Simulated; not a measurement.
# Ba3P3Na3, PBE: a self-consistent calculation at fixed positions

Program: an electronic-structure code (development build), plane waves with its own PAW datasets. The cell is strained, with displaced atoms. It was generated, and needn't be a real material.

## Input

Lengths are in Å, energies in eV and positions fractional. Keys for the starting density, mixing and convergence are left out.

```yaml
crystal:
  lattice:
    - [3.865402, 6.571567, -0.055326]
    - [-4.043353, 6.674307, -0.030352]
    - [-0.014708, -0.029131, 4.621843]
  atoms:
    - { symbol: Ba, position: [0.576052, 0.446517, 0.423962] }
    - { symbol: Ba, position: [0.414234, 0.996064, 0.506409] }
    - { symbol: Ba, position: [0.028905, 0.524517, 0.518021] }
    - { symbol: P, position: [0.346969, 0.278179, 0.110344] }
    - { symbol: P, position: [0.640163, 0.71906, 0.877025] }
    - { symbol: Na, position: [0.242242, 0.778007, 0.925508] }
    - { symbol: Na, position: [0.787067, 0.013317, 0.93144] }
    - { symbol: Na, position: [0.032389, 0.194099, 0.995422] }
    - { symbol: P, position: [0.967518, 0.965406, 0.54341] }
kpoints:
  mp_grid: { grid: [3, 3, 4], shift: [0.5, 0.5, 0.0] }
magnetization:
  spin_polarized: false
scf:
  occupations: { method: fermi_dirac }
  lower_state_search: "off"
hamiltonian:
  pseudopotentials: { kind: paw }
  xc: pbe
basis:
  ecutwfc: 420
```

## Result

- Free energy: -24578.3361 eV per cell, -2730.9262 eV per atom (its zero depends on the PAW datasets)
- Energy extrapolated to zero smearing: -24578.3345 eV per cell
- Valence electrons: 72
- k-points at the start of the run: 19
- Spin: not polarised

Electrons near each atom are the smooth valence density's integral over a sphere (radii in Å: Ba 1.40, P 1.39, Na 1.40). The spheres may overlap, only waves up to 11 Å⁻¹ are summed, and the values aren't ionic charges.

| Atom | Electrons |
|---|---|
| Ba 1 | 7.41 |
| Ba 2 | 7.55 |
| Ba 3 | 7.42 |
| P 4 | 4.52 |
| P 5 | 4.49 |
| Na 6 | 8.43 |
| Na 7 | 8.62 |
| Na 8 | 8.38 |
| P 9 | 4.43 |

Long-wave Fourier components of the smooth valence density, as the integral over the cell of the density times exp(-iG·r), in electrons:

| h k l | d, Å | Re | Im |
|---|---|---|---|
| 0 1 0 | 6.869 | 7.96 | -0.54 |
| 1 0 0 | 6.711 | 3.43 | -3.03 |
| 1 1 0 | 6.621 | 3.86 | -2.54 |
| 0 0 1 | 4.622 | 5.93 | 6.20 |
| 1 -1 0 | 3.953 | 0.20 | 5.81 |
| 1 2 0 | 3.898 | 1.43 | 6.09 |
| 0 1 -1 | 3.836 | 18.3 | -7.32 |
| 0 1 1 | 3.833 | 2.99 | 4.98 |
| 1 0 -1 | 3.828 | 8.64 | -4.90 |
| 1 1 -1 | 3.813 | 8.67 | -3.29 |
| 2 1 0 | 3.811 | -5.11 | 1.26 |
| 1 0 1 | 3.785 | 5.34 | 3.04 |
| 1 1 1 | 3.767 | 8.58 | 0.90 |
| 0 2 0 | 3.434 | 4.48 | -0.74 |

This state isn't known to be the ground state.
